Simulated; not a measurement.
# Mn2Bi2, PBE: a self-consistent calculation at fixed positions

Program: an electronic-structure code (development build), plane waves with its own PAW datasets. The cell is strained, with displaced atoms. It was generated, and needn't be a real material.

## Input

Lengths are in Å, energies in eV and positions fractional. Keys for the starting density, mixing and convergence are left out.

```yaml
crystal:
  lattice:
    - [4.038869, 0.078613, 0.073432]
    - [-1.951354, 3.747358, -0.008632]
    - [0.104512, 0.046154, 6.136828]
  atoms:
    - { symbol: Mn, position: [0.032319, 0.037696, 0.974685] }
    - { symbol: Mn, position: [0.024288, 0.994916, 0.485136] }
    - { symbol: Bi, position: [0.338432, 0.628066, 0.225655] }
    - { symbol: Bi, position: [0.670485, 0.381794, 0.759301] }
kpoints:
  mp_grid: { grid: [5, 5, 3], shift: [0.5, 0.5, 0.0] }
magnetization:
  spin_polarized: false
scf:
  occupations: { method: fermi_dirac }
  lower_state_search: "off"
hamiltonian:
  pseudopotentials: { kind: paw }
  xc: pbe
basis:
  ecutwfc: 420
```

## Result

- Free energy: -32587.1155 eV per cell, -8146.7789 eV per atom (its zero depends on the PAW datasets)
- Energy extrapolated to zero smearing: -32586.9181 eV per cell
- Valence electrons: 60
- k-points at the start of the run: 38
- Spin: not polarised

Electrons near each atom are the smooth valence density's integral over a sphere (radii in Å: Mn 1.40, Bi 1.40). The spheres may overlap, only waves up to 11 Å⁻¹ are summed, and the values aren't ionic charges.

| Atom | Electrons |
|---|---|
| Mn 1 | 14.33 |
| Mn 2 | 14.13 |
| Bi 3 | 12.85 |
| Bi 4 | 12.89 |

Long-wave Fourier components of the smooth valence density, as the integral over the cell of the density times exp(-iG·r), in electrons:

| h k l | d, Å | Re | Im |
|---|---|---|---|
| 0 0 1 | 6.133 | 2.55 | 1.02 |
| 0 1 0 | 3.784 | 9.22 | -1.97 |
| 1 0 0 | 3.617 | 13.2 | -3.83 |
| 1 -1 0 | 3.507 | 18.0 | -1.72 |
| 0 1 1 | 3.241 | 10.6 | -2.08 |
| 0 1 -1 | 3.201 | -13.7 | -2.55 |
| 1 0 1 | 3.168 | -15.1 | -0.13 |
| 1 -1 1 | 3.076 | 15.0 | 3.78 |
| 0 0 2 | 3.067 | 4.61 | 3.79 |
| 1 0 -1 | 3.065 | 12.6 | -2.17 |
| 1 -1 -1 | 3.014 | -15.3 | 2.25 |
| 0 1 2 | 2.399 | 27.4 | 3.28 |
| 1 0 2 | 2.384 | 21.2 | 1.54 |
| 0 1 -2 | 2.366 | 22.3 | -6.80 |

This state isn't known to be the ground state. Spin polarisation was switched off, and a magnetic state may lie much lower.
